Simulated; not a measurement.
# Sc3SnB, LDA with spin-orbit coupling: a self-consistent calculation at fixed positions

Program: an electronic-structure code (development build), plane waves with its own PAW datasets. The cell is strained, with displaced atoms. It was generated, and needn't be a real material.

## Input

Lengths are in Å, energies in eV and positions fractional. Keys for the starting density, mixing and convergence are left out.

```yaml
crystal:
  lattice:
    - [4.352551, 0.0477, -0.079252]
    - [0.0477, 4.484424, -0.054186]
    - [-0.079252, -0.054186, 4.443814]
  atoms:
    - { symbol: Sc, position: [0.99785, 0.487047, 0.504627] }
    - { symbol: Sc, position: [0.491895, 0.017002, 0.511359] }
    - { symbol: Sc, position: [0.504208, 0.505881, 0.010756] }
    - { symbol: Sn, position: [0.003936, 0.994895, 0.990425] }
    - { symbol: B, position: [0.493619, 0.500357, 0.492716] }
kpoints:
  mp_grid: { grid: [4, 4, 4], shift: [0.5, 0.5, 0.0] }
magnetization:
  noncollinear: true
  spin_orbit: true
scf:
  occupations: { method: fermi_dirac, width: 0.1002 }
hamiltonian:
  pseudopotentials: { kind: paw_fr }
  xc: lda
basis:
  ecutwfc: 420
```

## Result

- Free energy: -12301.4023 eV per cell, -2460.2805 eV per atom (its zero depends on the PAW datasets)
- Energy extrapolated to zero smearing: -12301.3802 eV per cell
- Valence electrons: 50
- k-points at the start of the run: 32
- Spin: spinor wavefunctions, with every site's spin moment under 0.01 μB

Electrons near each atom are the smooth valence density's integral over a sphere (radii in Å: Sc 1.40, Sn 1.40, B 1.15). The spheres may overlap, only waves up to 11 Å⁻¹ are summed, and the values aren't ionic charges.

| Atom | Electrons |
|---|---|
| Sc 1 | 9.92 |
| Sc 2 | 9.86 |
| Sc 3 | 9.87 |
| Sn 4 | 12.48 |
| B 5 | 3.19 |

Long-wave Fourier components of the smooth valence density, as its integral over the cell times exp(-iG·r), in electrons:

| h k l | d, Å | Re | Im |
|---|---|---|---|
| 0 1 0 | 4.483 | 0.06 | -0.93 |
| 0 0 1 | 4.441 | 0.06 | 0.80 |
| 1 0 0 | 4.350 | 0.09 | -0.45 |
| 0 1 -1 | 3.193 | 3.71 | 0.45 |
| 1 0 -1 | 3.164 | 3.63 | -0.50 |
| 1 1 0 | 3.155 | 3.72 | -0.52 |
| 0 1 1 | 3.118 | 3.73 | 3.06 |
| 1 -1 0 | 3.090 | 3.67 | -0.94 |
| 1 0 1 | 3.054 | 3.54 | 1.02 |
| 1 1 -1 | 2.625 | 22.8 | 0.43 |
| 1 -1 -1 | 2.547 | 22.0 | 0.67 |
| 1 -1 1 | 2.526 | 22.0 | -0.44 |
| 1 1 1 | 2.522 | 21.9 | -0.68 |
| 0 2 0 | 2.241 | 20.7 | -0.13 |

This state isn't known to be the ground state.
